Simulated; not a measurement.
# DyAg2In, PBE: a self-consistent calculation at fixed positions

Program: an electronic-structure code (development build), plane waves with its own PAW datasets. The cell matches entry 1509789 of the Crystallography Open Database, at 1.043 times its volume per atom.

## Input

Lengths are in Å, energies in eV and positions fractional. Keys for the starting density, mixing and convergence are left out.

```yaml
crystal:
  lattice:
    - [0.0, 3.483266, 3.483266]
    - [3.483266, 0.0, 3.483266]
    - [3.483266, 3.483266, 0.0]
  atoms:
    - { symbol: Dy, position: [0.0, 0.0, 0.0] }
    - { symbol: Ag, position: [0.25, 0.25, 0.25] }
    - { symbol: Ag, position: [0.75, 0.75, 0.75] }
    - { symbol: In, position: [0.5, 0.5, 0.5] }
kpoints:
  mp_grid: { grid: [5, 5, 5], shift: [0.0, 0.0, 0.0] }
magnetization:
  spin_polarized: false
scf:
  occupations: { method: fermi_dirac }
  lower_state_search: "off"
hamiltonian:
  pseudopotentials: { kind: paw }
  xc: pbe
basis:
  ecutwfc: 420
```

## Result

- Free energy: -31382.0808 eV per cell, -7845.5202 eV per atom (its zero depends on the PAW datasets)
- Energy extrapolated to zero smearing: -31381.6616 eV per cell
- Valence electrons: 71
- k-points at the start of the run: 10
- Spin: not polarised

Electrons near each atom are the smooth valence density's integral over a sphere (radii in Å: Dy 1.40, Ag 1.40, In 1.40). The spheres may overlap, only waves up to 11 Å⁻¹ are summed, and the values aren't ionic charges.

| Atom | Electrons |
|---|---|
| Dy 1 | 17.93 |
| Ag 2 | 18.11 |
| Ag 3 | 18.11 |
| In 4 | 11.47 |

Long-wave Fourier components of the smooth valence density, as its integral over the cell times exp(-iG·r), in electrons:

| h k l | d, Å | Re | Im |
|---|---|---|---|
| 0 0 1 | 4.022 | 5.68 | 0.00 |
| 0 1 0 | 4.022 | 5.68 | 0.00 |
| 1 0 0 | 4.022 | 5.68 | 0.00 |
| 1 1 1 | 4.022 | 5.68 | 0.00 |
| 0 1 1 | 3.483 | -5.38 | 0.00 |
| 1 0 1 | 3.483 | -5.38 | 0.00 |
| 1 1 0 | 3.483 | -5.38 | 0.00 |
| 0 1 -1 | 2.463 | 38.2 | 0.00 |
| 1 0 -1 | 2.463 | 38.2 | 0.00 |
| 1 1 2 | 2.463 | 38.2 | 0.00 |
| 1 2 1 | 2.463 | 38.2 | 0.00 |
| 1 -1 0 | 2.463 | 38.2 | 0.00 |
| 2 1 1 | 2.463 | 38.2 | 0.00 |
| 0 1 2 | 2.100 | 4.17 | 0.00 |

This state isn't known to be the ground state.
